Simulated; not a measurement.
# Se4In2Hg, r2SCAN: a self-consistent calculation at fixed positions

Program: an electronic-structure code (development build), plane waves with its own PAW datasets. The cell is a crystal's, with a point defect. It was generated, and needn't be a real material. It carries a charge of +1 e.

## Input

Lengths are in Å, energies in eV and positions fractional. Keys for the starting density, mixing and convergence are left out.

```yaml
crystal:
  lattice:
    - [-0.000585, 5.82582, -0.001903]
    - [5.837777, -0.000585, -0.009588]
    - [2.92841, 2.914565, -5.969109]
  atoms:
    - { symbol: Se, position: [0.395068, 0.44249, 0.701404] }
    - { symbol: Se, position: [0.621118, 0.079062, 0.296978] }
    - { symbol: Se, position: [0.895345, 0.895361, 0.742383] }
    - { symbol: Se, position: [0.151588, 0.628467, 0.257929] }
    - { symbol: In, position: [0.070538, 0.028177, 0.969831] }
    - { symbol: Hg, position: [0.732325, 0.215492, 0.503251] }
    - { symbol: In, position: [0.446782, 0.502846, 0.99629] }
kpoints:
  mp_grid: { grid: [4, 4, 3], shift: [0.5, 0.0, 0.5] }
magnetization:
  spin_polarized: false
scf:
  occupations: { method: fermi_dirac }
  lower_state_search: "off"
hamiltonian:
  pseudopotentials: { kind: paw }
  xc: r2scan
total_charge: 1
basis:
  ecutwfc: 500
```

## Result

- Free energy: -46972.7575 eV per cell, -6710.3939 eV per atom (its zero depends on the PAW datasets)
- Energy extrapolated to zero smearing: -46972.6833 eV per cell
- Valence electrons: 109
- k-points at the start of the run: 24
- Spin: not polarised

Electrons near each atom are the smooth valence density's integral over a sphere (radii in Å: Se 1.40, In 1.40, Hg 1.40). The spheres may overlap, only waves up to 11 Å⁻¹ are summed, and the values aren't ionic charges.

| Atom | Electrons |
|---|---|
| Se 1 | 15.03 |
| Se 2 | 15.05 |
| Se 3 | 14.96 |
| Se 4 | 15.01 |
| In 5 | 11.37 |
| Hg 6 | 18.80 |
| In 7 | 11.44 |

Long-wave Fourier components of the smooth valence density, as the integral over the cell of the density times exp(-iG·r), in electrons:

| h k l | d, Å | Re | Im |
|---|---|---|---|
| 0 0 1 | 5.963 | -5.69 | 2.59 |
| 0 1 1 | 5.250 | -3.07 | 15.6 |
| 0 1 0 | 5.237 | 4.07 | -11.0 |
| 1 0 1 | 5.236 | 4.61 | -20.9 |
| 1 0 0 | 5.233 | -4.23 | 7.06 |
| 1 -1 0 | 4.124 | 2.49 | 11.3 |
| 1 1 1 | 4.123 | 2.88 | -2.45 |
| 1 1 2 | 3.396 | 21.2 | -40.9 |
| 1 -1 -1 | 3.395 | 27.4 | -48.9 |
| 1 -1 1 | 3.389 | 30.8 | 43.5 |
| 1 1 0 | 3.387 | 35.2 | 46.1 |
| 0 1 2 | 3.291 | 2.21 | -8.91 |
| 1 0 2 | 3.285 | -8.52 | 11.6 |
| 1 0 -1 | 3.283 | 7.02 | -22.2 |

This state isn't known to be the ground state.
